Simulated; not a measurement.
# Pt4Ge4, PBE: a self-consistent calculation at fixed positions

Program: an electronic-structure code (development build), plane waves with its own PAW datasets. The cell is strained, with displaced atoms. It was generated, and needn't be a real material.

## Input

Lengths are in Å, energies in eV and positions fractional. Keys for the starting density, mixing and convergence are left out.

```yaml
crystal:
  lattice:
    - [6.084587, -0.002406, 0.002116]
    - [-0.002265, 5.733541, -0.000717]
    - [0.001286, -0.000463, 3.703426]
  atoms:
    - { symbol: Pt, position: [0.198087, 0.007516, 0.327716] }
    - { symbol: Pt, position: [0.853765, 0.960661, 0.760531] }
    - { symbol: Pt, position: [0.693544, 0.483221, 0.765019] }
    - { symbol: Pt, position: [0.303939, 0.524542, 0.258197] }
    - { symbol: Ge, position: [0.619616, 0.192565, 0.249475] }
    - { symbol: Ge, position: [0.418918, 0.802764, 0.72154] }
    - { symbol: Ge, position: [0.068562, 0.303763, 0.780378] }
    - { symbol: Ge, position: [0.900042, 0.690995, 0.263027] }
kpoints:
  mp_grid: { grid: [3, 3, 5], shift: [0.0, 0.0, 0.5] }
magnetization:
  spin_polarized: false
scf:
  occupations: { method: fermi_dirac, width: 0.0427 }
  lower_state_search: "off"
hamiltonian:
  pseudopotentials: { kind: paw }
  xc: pbe
basis:
  ecutwfc: 420
```

## Result

- Free energy: -67274.2614 eV per cell, -8409.2827 eV per atom (its zero depends on the PAW datasets)
- Energy extrapolated to zero smearing: -67274.2526 eV per cell
- Valence electrons: 128
- k-points at the start of the run: 23
- Spin: not polarised

Electrons near each atom are the smooth valence density's integral over a sphere (radii in Å: Pt 1.40, Ge 1.40). The spheres may overlap, only waves up to 11 Å⁻¹ are summed, and the values aren't ionic charges.

| Atom | Electrons |
|---|---|
| Pt 1 | 17.24 |
| Pt 2 | 17.30 |
| Pt 3 | 17.31 |
| Pt 4 | 17.11 |
| Ge 5 | 13.03 |
| Ge 6 | 13.33 |
| Ge 7 | 13.29 |
| Ge 8 | 13.38 |

Long-wave Fourier components of the smooth valence density, as its integral over the cell times exp(-iG·r), in electrons:

| h k l | d, Å | Re | Im |
|---|---|---|---|
| 1 0 0 | 6.085 | 5.32 | 2.04 |
| 0 1 0 | 5.734 | -0.40 | 3.80 |
| 1 -1 0 | 4.175 | 7.03 | -1.23 |
| 1 1 0 | 4.171 | 10.7 | -3.41 |
| 0 0 1 | 3.703 | -5.33 | 1.13 |
| 1 0 1 | 3.164 | -17.3 | 9.99 |
| 1 0 -1 | 3.163 | 19.6 | 3.75 |
| 0 1 -1 | 3.111 | -5.57 | -4.92 |
| 0 1 1 | 3.111 | -6.30 | -2.99 |
| 2 0 0 | 3.042 | -13.5 | 4.14 |
| 0 2 0 | 2.867 | 10.9 | 2.07 |
| 1 -1 1 | 2.771 | -22.7 | 10.0 |
| 1 1 1 | 2.770 | 27.1 | 4.59 |
| 1 -1 -1 | 2.769 | 22.9 | -0.50 |

This state isn't known to be the ground state.
